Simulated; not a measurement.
# FeO3La, PBE with spin-orbit coupling: a self-consistent calculation at fixed positions

Program: an electronic-structure code (development build), plane waves with its own PAW datasets. The cell is a known structure type with other elements put in, then strained and with its atoms displaced. It was generated, and needn't be a real material.

## Input

Lengths are in Å, energies in eV and positions fractional. Keys for the starting density, mixing and convergence are left out.

```yaml
crystal:
  lattice:
    - [3.88461, -0.011038, -0.044554]
    - [-0.011038, 3.905913, 0.040944]
    - [-0.044554, 0.040944, 3.874489]
  atoms:
    - { symbol: Fe, position: [0.532246, 0.500932, 0.470142], spin: 4, spin_axis: [-0.0115, 0.01057, 0.99988] }
    - { symbol: O, position: [0.461952, 0.485382, 0.985705] }
    - { symbol: O, position: [0.981761, 0.487215, 0.498501] }
    - { symbol: O, position: [0.484469, 0.026134, 0.464911] }
    - { symbol: La, position: [0.008449, 0.980773, 0.012601] }
kpoints:
  mp_grid: { grid: [5, 5, 5], shift: [0.0, 0.5, 0.0] }
magnetization:
  noncollinear: true
  spin_orbit: true
scf:
  occupations: { method: fermi_dirac, width: 0.0158 }
hamiltonian:
  pseudopotentials: { kind: paw_fr }
  xc: pbe
basis:
  ecutwfc: 420
```

## Result

- Free energy: -12442.1362 eV per cell, -2488.4272 eV per atom (its zero depends on the PAW datasets)
- Energy extrapolated to zero smearing: -12442.1352 eV per cell
- Valence electrons: 45
- k-points at the start of the run: 125
- Spin: spinor wavefunctions
- Total spin moment of the cell: about (0.9, 1.7, 2.3) μB

Electrons near each atom are the smooth valence density's integral over a sphere (radii in Å: Fe 1.40, O 0.95, La 1.40). The spheres may overlap, only waves up to 11 Å⁻¹ are summed, and the values aren't ionic charges. The spin moments are the program's own, under a smooth weight round each atom that overlaps its neighbours', so an atom can show some of a neighbour's spin and they needn't add up to the total.

| Atom | Electrons | Spin moment (x, y, z), μB |
|---|---|---|
| Fe 1 | 16.90 | 0.80, 1.46, 1.97 |
| O 2 | 5.69 | 0.10, 0.19, 0.25 |
| O 3 | 5.73 | 0.14, 0.24, 0.33 |
| O 4 | 5.70 | 0.09, 0.17, 0.23 |
| La 5 | 8.12 | 0.00, 0.00, 0.00 |

Long-wave Fourier components of the smooth valence density, as the integral over the cell of the density times exp(-iG·r), in electrons:

| h k l | d, Å | Re | Im |
|---|---|---|---|
| 0 1 0 | 3.905 | -12.2 | -0.93 |
| 1 0 0 | 3.884 | -11.7 | 1.12 |
| 0 0 1 | 3.873 | -11.8 | -3.55 |
| 0 1 1 | 2.779 | 9.91 | 1.46 |
| 1 0 -1 | 2.774 | 9.22 | -5.65 |
| 1 -1 0 | 2.761 | 9.79 | -3.34 |
| 1 1 0 | 2.747 | 9.51 | -1.17 |
| 0 1 -1 | 2.722 | 9.82 | 0.49 |
| 1 0 1 | 2.712 | 9.80 | -1.19 |
| 1 -1 -1 | 2.282 | 4.19 | 3.80 |
| 1 1 -1 | 2.242 | 3.73 | 4.41 |
| 1 1 1 | 2.239 | 2.89 | 2.87 |
| 1 -1 1 | 2.216 | 2.64 | 2.16 |
| 0 2 0 | 1.953 | 17.9 | 0.24 |

This state isn't known to be the ground state.
